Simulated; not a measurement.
# Tl2F6NaAg, r2SCAN: a self-consistent calculation at fixed positions

Program: an electronic-structure code (development build), plane waves with its own PAW datasets. The cell is a known structure type with other elements put in, at an estimated volume. It was generated, and needn't be a real material.

## Input

Lengths are in Å, energies in eV and positions fractional. Keys for the starting density, mixing and convergence are left out.

```yaml
crystal:
  lattice:
    - [0.0, 4.36234, 4.36234]
    - [4.36234, 0.0, 4.36234]
    - [4.36234, 4.36234, 0.0]
  atoms:
    - { symbol: Tl, position: [0.25, 0.25, 0.25] }
    - { symbol: Tl, position: [0.75, 0.75, 0.75] }
    - { symbol: F, position: [0.765, 0.235, 0.235] }
    - { symbol: F, position: [0.235, 0.765, 0.235] }
    - { symbol: F, position: [0.235, 0.765, 0.765] }
    - { symbol: F, position: [0.765, 0.235, 0.765] }
    - { symbol: F, position: [0.235, 0.235, 0.765] }
    - { symbol: F, position: [0.765, 0.765, 0.235] }
    - { symbol: Na, position: [0.5, 0.5, 0.5] }
    - { symbol: Ag, position: [0.0, 0.0, 0.0] }
kpoints:
  mp_grid: { grid: [4, 4, 4], shift: [0.0, 0.0, 0.0] }
magnetization:
  spin_polarized: false
scf:
  occupations: { method: fermi_dirac }
  lower_state_search: "off"
hamiltonian:
  pseudopotentials: { kind: paw }
  xc: r2scan
basis:
  ecutwfc: 500
```

## Result

- Free energy: -36869.2316 eV per cell, -3686.9232 eV per atom (its zero depends on the PAW datasets)
- Energy extrapolated to zero smearing: -36869.1120 eV per cell
- Valence electrons: 96
- k-points at the start of the run: 8
- Spin: not polarised

Electrons near each atom are the smooth valence density's integral over a sphere (radii in Å: Tl 1.40, F 0.96, Na 1.40, Ag 1.40). The spheres may overlap, only waves up to 11 Å⁻¹ are summed, and the values aren't ionic charges.

| Atom | Electrons |
|---|---|
| Tl 1 | 11.08 |
| Tl 2 | 11.08 |
| F 3 | 6.68 |
| F 4 | 6.68 |
| F 5 | 6.68 |
| F 6 | 6.68 |
| F 7 | 6.68 |
| F 8 | 6.68 |
| Na 9 | 8.37 |
| Ag 10 | 18.28 |

Long-wave Fourier components of the smooth valence density, as its integral over the cell times exp(-iG·r), in electrons:

| h k l | d, Å | Re | Im |
|---|---|---|---|
| 0 0 1 | 5.037 | 11.8 | 0.00 |
| 0 1 0 | 5.037 | 11.8 | 0.00 |
| 1 0 0 | 5.037 | 11.8 | 0.00 |
| 1 1 1 | 5.037 | 11.8 | 0.00 |
| 0 1 1 | 4.362 | 17.0 | 0.00 |
| 1 0 1 | 4.362 | 17.0 | 0.00 |
| 1 1 0 | 4.362 | 17.0 | 0.00 |
| 1 2 1 | 3.085 | 22.9 | 0.00 |
| 2 1 1 | 3.085 | 22.9 | 0.00 |
| 0 1 -1 | 3.085 | 22.9 | 0.00 |
| 1 0 -1 | 3.085 | 22.9 | 0.00 |
| 1 1 2 | 3.085 | 22.9 | 0.00 |
| 1 -1 0 | 3.085 | 22.9 | 0.00 |
| 0 1 2 | 2.631 | 4.02 | 0.00 |

This state isn't known to be the ground state.
